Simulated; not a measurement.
# O6Cr2, PBE: a self-consistent calculation at fixed positions

Program: an electronic-structure code (development build), plane waves with its own PAW datasets. The cell is strained, with displaced atoms. It was generated, and needn't be a real material.

## Input

Lengths are in Å, energies in eV and positions fractional. Keys for the starting density, mixing and convergence are left out.

```yaml
crystal:
  lattice:
    - [2.44987012, 4.24237455, -0.07331204]
    - [2.45627616, -4.24595974, 0.03015059]
    - [0.05175949, 0.06943857, -5.90970727]
  atoms:
    - { symbol: O, position: [0.16321977, 0.46620998, 0.76404025] }
    - { symbol: O, position: [0.44026954, 0.16036129, 0.25222295] }
    - { symbol: Cr, position: [0.90323996, 0.11808214, 0.74912706] }
    - { symbol: Cr, position: [0.12052025, 0.90680763, 0.24864688] }
    - { symbol: O, position: [0.85689626, 0.87104342, 0.01307881] }
    - { symbol: O, position: [0.87749203, 0.87561705, 0.49935379] }
    - { symbol: O, position: [0.63874766, 0.19401827, 0.74230024] }
    - { symbol: O, position: [0.19434787, 0.67867473, 0.25677306] }
kpoints:
  mp_grid: { grid: [4, 4, 3], shift: [0.0, 0.0, 0.0] }
magnetization:
  spin_polarized: false
scf:
  occupations: { method: fermi_dirac }
  lower_state_search: "off"
hamiltonian:
  pseudopotentials: { kind: paw }
  xc: pbe
basis:
  ecutwfc: 420
```

## Result

- Free energy: -10154.0470 eV per cell, -1269.2559 eV per atom (its zero depends on the PAW datasets)
- Energy extrapolated to zero smearing: -10154.0470 eV per cell
- Valence electrons: 64
- k-points at the start of the run: 26
- Spin: not polarised

Electrons near each atom are the smooth valence density's integral over a sphere (radii in Å: O 0.95, Cr 1.40). The spheres may overlap, only waves up to 11 Å⁻¹ are summed, and the values aren't ionic charges.

| Atom | Electrons |
|---|---|
| O 1 | 5.71 |
| O 2 | 5.98 |
| Cr 3 | 16.45 |
| Cr 4 | 18.26 |
| O 5 | 5.59 |
| O 6 | 5.64 |
| O 7 | 5.75 |
| O 8 | 6.31 |

Long-wave Fourier components of the smooth valence density, as its integral over the cell times exp(-iG·r), in electrons:

| h k l | d, Å | Re | Im |
|---|---|---|---|
| 0 0 1 | 5.908 | -0.07 | -0.47 |
| 0 1 0 | 4.250 | 21.6 | 0.48 |
| 1 0 0 | 4.244 | 20.1 | -0.68 |
| 1 -1 0 | 4.243 | 2.69 | -1.04 |
| 1 0 1 | 3.492 | -18.2 | 2.94 |
| 1 -1 1 | 3.486 | -26.2 | -0.05 |
| 0 1 1 | 3.455 | 17.7 | -4.68 |
| 0 1 -1 | 3.445 | -18.7 | 4.99 |
| 1 -1 -1 | 3.408 | 26.5 | 1.79 |
| 1 0 -1 | 3.403 | 17.8 | -2.89 |
| 0 0 2 | 2.954 | -26.8 | -0.10 |
| 1 0 2 | 2.456 | -2.95 | 11.9 |
| 1 1 0 | 2.453 | 14.1 | 16.0 |
| 1 -2 0 | 2.453 | 3.68 | -12.5 |

This state isn't known to be the ground state.
